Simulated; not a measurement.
# Rh5ZnS, r2SCAN: a self-consistent calculation at fixed positions

Program: an electronic-structure code (development build), plane waves with its own PAW datasets. The cell is a known structure type with other elements put in, then strained and with its atoms displaced. It was generated, and needn't be a real material.

## Input

Lengths are in Å, energies in eV and positions fractional. Keys for the starting density, mixing and convergence are left out.

```yaml
crystal:
  lattice:
    - [3.832353, -0.039495, -0.009464]
    - [-0.039495, 3.921781, -0.109038]
    - [-0.016622, -0.191509, 6.744871]
  atoms:
    - { symbol: Rh, position: [0.501439, 0.992816, 0.732107] }
    - { symbol: Rh, position: [0.980338, 0.472391, 0.720403] }
    - { symbol: Rh, position: [0.483444, 0.998736, 0.257256] }
    - { symbol: Rh, position: [0.020683, 0.510084, 0.275846] }
    - { symbol: Rh, position: [0.008279, 0.981271, 0.026024] }
    - { symbol: Zn, position: [0.524943, 0.490489, 0.998823] }
    - { symbol: S, position: [0.958181, 0.996206, 0.484197] }
kpoints:
  mp_grid: { grid: [5, 5, 3], shift: [0.5, 0.0, 0.5] }
magnetization:
  spin_polarized: false
scf:
  occupations: { method: fermi_dirac, width: 0.0171 }
  lower_state_search: "off"
hamiltonian:
  pseudopotentials: { kind: paw }
  xc: r2scan
basis:
  ecutwfc: 500
```

## Result

- Free energy: -36308.0361 eV per cell, -5186.8623 eV per atom (its zero depends on the PAW datasets)
- Energy extrapolated to zero smearing: -36308.0313 eV per cell
- Valence electrons: 103
- k-points at the start of the run: 38
- Spin: not polarised

Electrons near each atom are the smooth valence density's integral over a sphere (radii in Å: Rh 1.40, Zn 1.40, S 1.32). The spheres may overlap, only waves up to 11 Å⁻¹ are summed, and the values aren't ionic charges.

| Atom | Electrons |
|---|---|
| Rh 1 | 16.31 |
| Rh 2 | 16.29 |
| Rh 3 | 16.59 |
| Rh 4 | 16.49 |
| Rh 5 | 16.51 |
| Zn 6 | 11.64 |
| S 7 | 5.72 |

Long-wave Fourier components of the smooth valence density, as its integral over the cell times exp(-iG·r), in electrons:

| h k l | d, Å | Re | Im |
|---|---|---|---|
| 0 0 1 | 6.737 | 13.5 | -3.03 |
| 0 1 0 | 3.917 | 6.86 | 0.29 |
| 1 0 0 | 3.832 | 6.40 | 0.48 |
| 0 1 -1 | 3.472 | -0.88 | 3.13 |
| 0 0 2 | 3.368 | -22.0 | -5.09 |
| 1 0 -1 | 3.339 | 1.88 | 2.33 |
| 1 0 1 | 3.322 | -6.61 | -2.22 |
| 0 1 1 | 3.306 | 4.21 | -1.17 |
| 1 -1 0 | 2.768 | -19.9 | -2.15 |
| 1 1 0 | 2.711 | -18.7 | -1.95 |
| 0 1 -2 | 2.628 | 2.39 | 4.74 |
| 1 -1 1 | 2.593 | 17.9 | -5.45 |
| 1 1 -1 | 2.554 | 15.5 | 0.96 |
| 1 0 -2 | 2.537 | 3.09 | 4.03 |

This state isn't known to be the ground state.
